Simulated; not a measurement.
# Fe4Cl8, r2SCAN: a self-consistent calculation at fixed positions

Program: an electronic-structure code (development build), plane waves with its own PAW datasets. The cell is a known structure type with other elements put in, at an estimated volume. It was generated, and needn't be a real material.

## Input

Lengths are in Å, energies in eV and positions fractional. Keys for the starting density, mixing and convergence are left out.

```yaml
crystal:
  lattice:
    - [7.089869, 0.0, 0.0]
    - [0.0, 6.14777, 0.0]
    - [3.42443, 0.0, 6.10441]
  atoms:
    - { symbol: Fe, position: [0.215, 0.0, 0.017] }
    - { symbol: Fe, position: [0.285, 0.5, 0.483] }
    - { symbol: Fe, position: [0.785, 0.0, 0.983] }
    - { symbol: Fe, position: [0.715, 0.5, 0.517] }
    - { symbol: Cl, position: [0.87, 0.21, 0.24] }
    - { symbol: Cl, position: [0.63, 0.71, 0.26] }
    - { symbol: Cl, position: [0.13, 0.79, 0.76] }
    - { symbol: Cl, position: [0.37, 0.29, 0.74] }
    - { symbol: Cl, position: [0.09, 0.7, 0.3] }
    - { symbol: Cl, position: [0.41, 0.2, 0.2] }
    - { symbol: Cl, position: [0.91, 0.3, 0.7] }
    - { symbol: Cl, position: [0.59, 0.8, 0.8] }
kpoints:
  mp_grid: { grid: [3, 3, 3], shift: [0.0, 0.0, 0.5] }
magnetization:
  spin_polarized: false
scf:
  occupations: { method: gaussian, width: 0.0674 }
  lower_state_search: "off"
hamiltonian:
  pseudopotentials: { kind: paw }
  xc: r2scan
basis:
  ecutwfc: 500
```

## Result

- Free energy: -26614.6068 eV per cell, -2217.8839 eV per atom (its zero depends on the PAW datasets)
- Energy extrapolated to zero smearing: -26614.6068 eV per cell
- Valence electrons: 120
- k-points at the start of the run: 10
- Spin: not polarised

Electrons near each atom are the smooth valence density's integral over a sphere (radii in Å: Fe 1.40, Cl 1.28). The spheres may overlap, only waves up to 11 Å⁻¹ are summed, and the values aren't ionic charges.

| Atom | Electrons |
|---|---|
| Fe 1 | 15.02 |
| Fe 2 | 15.02 |
| Fe 3 | 15.02 |
| Fe 4 | 15.02 |
| Cl 5 | 6.21 |
| Cl 6 | 6.21 |
| Cl 7 | 6.21 |
| Cl 8 | 6.21 |
| Cl 9 | 6.17 |
| Cl 10 | 6.17 |
| Cl 11 | 6.17 |
| Cl 12 | 6.17 |

Long-wave Fourier components of the smooth valence density, as the integral over the cell of the density times exp(-iG·r), in electrons:

| h k l | d, Å | Re | Im |
|---|---|---|---|
| 1 0 1 | 6.078 | 6.47 | 0.00 |
| 1 1 0 | 4.360 | 9.70 | 0.00 |
| 1 -1 0 | 4.360 | 9.70 | 0.00 |
| 0 1 1 | 4.332 | 54.4 | 0.00 |
| 0 1 -1 | 4.332 | 54.4 | 0.00 |
| 1 1 1 | 4.322 | -0.20 | 0.00 |
| 1 -1 1 | 4.322 | 0.20 | 0.00 |
| 1 0 -1 | 3.560 | 8.38 | 0.00 |
| 2 0 0 | 3.092 | -36.3 | 0.00 |
| 1 1 -1 | 3.081 | -3.02 | 0.00 |
| 1 -1 -1 | 3.081 | 3.02 | 0.00 |
| 0 2 0 | 3.074 | 21.9 | 0.00 |
| 2 1 1 | 3.071 | -35.3 | 0.00 |
| 2 -1 1 | 3.071 | -35.3 | 0.00 |

This state isn't known to be the ground state. Spin polarisation was switched off, and a magnetic state may lie much lower.
